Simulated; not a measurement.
# Cr4O6, PBEsol: a self-consistent calculation at fixed positions

Program: an electronic-structure code (development build), plane waves with its own PAW datasets. The cell is strained, with displaced atoms. It was generated, and needn't be a real material.

## Input

Lengths are in Å, energies in eV and positions fractional. Keys for the starting density, mixing and convergence are left out.

```yaml
crystal:
  lattice:
    - [5.50271848, 0.06204673, -0.07323812]
    - [3.20705128, 4.53690411, 0.06461714]
    - [3.11888607, 1.77563129, 4.28989135]
  atoms:
    - { symbol: Cr, position: [0.08583688, 0.10739326, 0.0749373] }
    - { symbol: Cr, position: [0.41832157, 0.35990783, 0.41383098] }
    - { symbol: Cr, position: [0.89937236, 0.90535192, 0.88452071] }
    - { symbol: Cr, position: [0.57937699, 0.6153368, 0.59902382] }
    - { symbol: O, position: [0.70756657, 0.79676073, 0.24371466] }
    - { symbol: O, position: [0.24746368, 0.72732086, 0.80738797] }
    - { symbol: O, position: [0.80020146, 0.2655712, 0.67844738] }
    - { symbol: O, position: [0.29113144, 0.18637492, 0.75340553] }
    - { symbol: O, position: [0.7666766, 0.28965661, 0.21841848] }
    - { symbol: O, position: [0.1889362, 0.74768901, 0.31240752] }
kpoints:
  mp_grid: { grid: [4, 4, 4], shift: [0.5, 0.5, 0.0] }
magnetization:
  spin_polarized: false
scf:
  occupations: { method: fermi_dirac }
  lower_state_search: "off"
hamiltonian:
  pseudopotentials: { kind: paw }
  xc: pbesol
basis:
  ecutwfc: 420
```

## Result

- Free energy: -16745.2622 eV per cell, -1674.5262 eV per atom (its zero depends on the PAW datasets)
- Energy extrapolated to zero smearing: -16745.1370 eV per cell
- Valence electrons: 92
- k-points at the start of the run: 32
- Spin: not polarised

Electrons near each atom are the smooth valence density's integral over a sphere (radii in Å: Cr 1.40, O 0.95). The spheres may overlap, only waves up to 11 Å⁻¹ are summed, and the values aren't ionic charges.

| Atom | Electrons |
|---|---|
| Cr 1 | 18.46 |
| Cr 2 | 17.40 |
| Cr 3 | 17.72 |
| Cr 4 | 17.91 |
| O 5 | 6.14 |
| O 6 | 6.39 |
| O 7 | 6.31 |
| O 8 | 6.52 |
| O 9 | 6.45 |
| O 10 | 6.02 |

Long-wave Fourier components of the smooth valence density, as its integral over the cell times exp(-iG·r), in electrons:

| h k l | d, Å | Re | Im |
|---|---|---|---|
| 1 1 1 | 4.699 | 2.29 | -0.46 |
| 0 0 1 | 4.288 | -1.44 | 2.70 |
| 1 0 0 | 4.234 | 0.55 | 0.81 |
| 0 1 0 | 4.136 | 3.37 | -1.53 |
| 0 1 1 | 3.826 | 20.1 | 2.50 |
| 1 1 0 | 3.780 | 21.7 | -1.05 |
| 1 0 1 | 3.636 | 26.6 | -0.66 |
| 1 1 2 | 2.780 | -33.6 | -1.09 |
| 1 2 1 | 2.754 | -36.5 | -2.34 |
| 2 1 1 | 2.733 | -33.4 | -5.71 |
| 1 0 -1 | 2.629 | 24.6 | -0.77 |
| 0 1 -1 | 2.521 | 25.4 | -0.48 |
| 1 -1 0 | 2.512 | 23.7 | -0.62 |
| 1 2 2 | 2.415 | -0.60 | -1.59 |

This state isn't known to be the ground state.
